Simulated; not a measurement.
# La4As4, r2SCAN: a self-consistent calculation at fixed positions

Program: an electronic-structure code (development build), plane waves with its own PAW datasets. The cell is a slab in vacuum. It was generated, and needn't be a real material.

## Input

Lengths are in Å, energies in eV and positions fractional. Keys for the starting density, mixing and convergence are left out.

```yaml
crystal:
  lattice:
    - [4.249717, 0.0, 0.0]
    - [-2.139246, -3.65319, 0.0]
    - [0.0, 0.0, 22.423946]
  atoms:
    - { symbol: La, position: [0.104801, 0.94515, 0.043186] }
    - { symbol: La, position: [0.401677, 0.600797, 0.194335] }
    - { symbol: La, position: [0.77501, 0.275999, 0.348509] }
    - { symbol: La, position: [0.100158, 0.919298, 0.499584] }
    - { symbol: As, position: [0.795561, 0.251204, 0.11957] }
    - { symbol: As, position: [0.0927, 0.940425, 0.268503] }
    - { symbol: As, position: [0.42633, 0.60062, 0.422245] }
    - { symbol: As, position: [0.774452, 0.291158, 0.581266] }
kpoints:
  mp_grid: { grid: [5, 5, 1], shift: [0.0, 0.5, 0.0] }
magnetization:
  spin_polarized: false
scf:
  occupations: { method: fermi_dirac }
  lower_state_search: "off"
hamiltonian:
  pseudopotentials: { kind: paw }
  xc: r2scan
basis:
  ecutwfc: 500
```

## Result

- Free energy: -44526.2925 eV per cell, -5565.7866 eV per atom (its zero depends on the PAW datasets)
- Energy extrapolated to zero smearing: -44526.1577 eV per cell
- Valence electrons: 104
- k-points at the start of the run: 13
- Spin: not polarised

Electrons near each atom are the smooth valence density's integral over a sphere (radii in Å: La 1.40, As 1.40). The spheres may overlap, only waves up to 11 Å⁻¹ are summed, and the values aren't ionic charges.

| Atom | Electrons |
|---|---|
| La 1 | 8.18 |
| La 2 | 8.28 |
| La 3 | 8.23 |
| La 4 | 8.22 |
| As 5 | 14.35 |
| As 6 | 14.33 |
| As 7 | 14.35 |
| As 8 | 13.83 |

Long-wave Fourier components of the smooth valence density, as its integral over the cell times exp(-iG·r), in electrons:

| h k l | d, Å | Re | Im |
|---|---|---|---|
| 0 0 1 | 22.424 | -20.0 | -46.4 |
| 0 0 2 | 11.212 | 10.1 | -13.7 |
| 0 0 3 | 7.475 | -8.12 | -2.44 |
| 0 0 4 | 5.606 | -5.71 | -11.2 |
| 0 0 5 | 4.485 | 3.60 | -3.32 |
| 0 0 6 | 3.737 | -21.4 | 6.99 |
| 1 -1 0 | 3.680 | -9.01 | -1.42 |
| 1 0 0 | 3.667 | 9.20 | 6.57 |
| 0 1 0 | 3.653 | 2.78 | -9.15 |
| 1 -1 1 | 3.631 | 2.23 | -7.22 |
| 1 -1 -1 | 3.631 | -1.18 | 2.75 |
| 1 0 1 | 3.619 | 0.37 | -4.33 |
| 1 0 -1 | 3.619 | 12.5 | 3.29 |
| 0 1 1 | 3.606 | 12.4 | -6.28 |

This state isn't known to be the ground state.
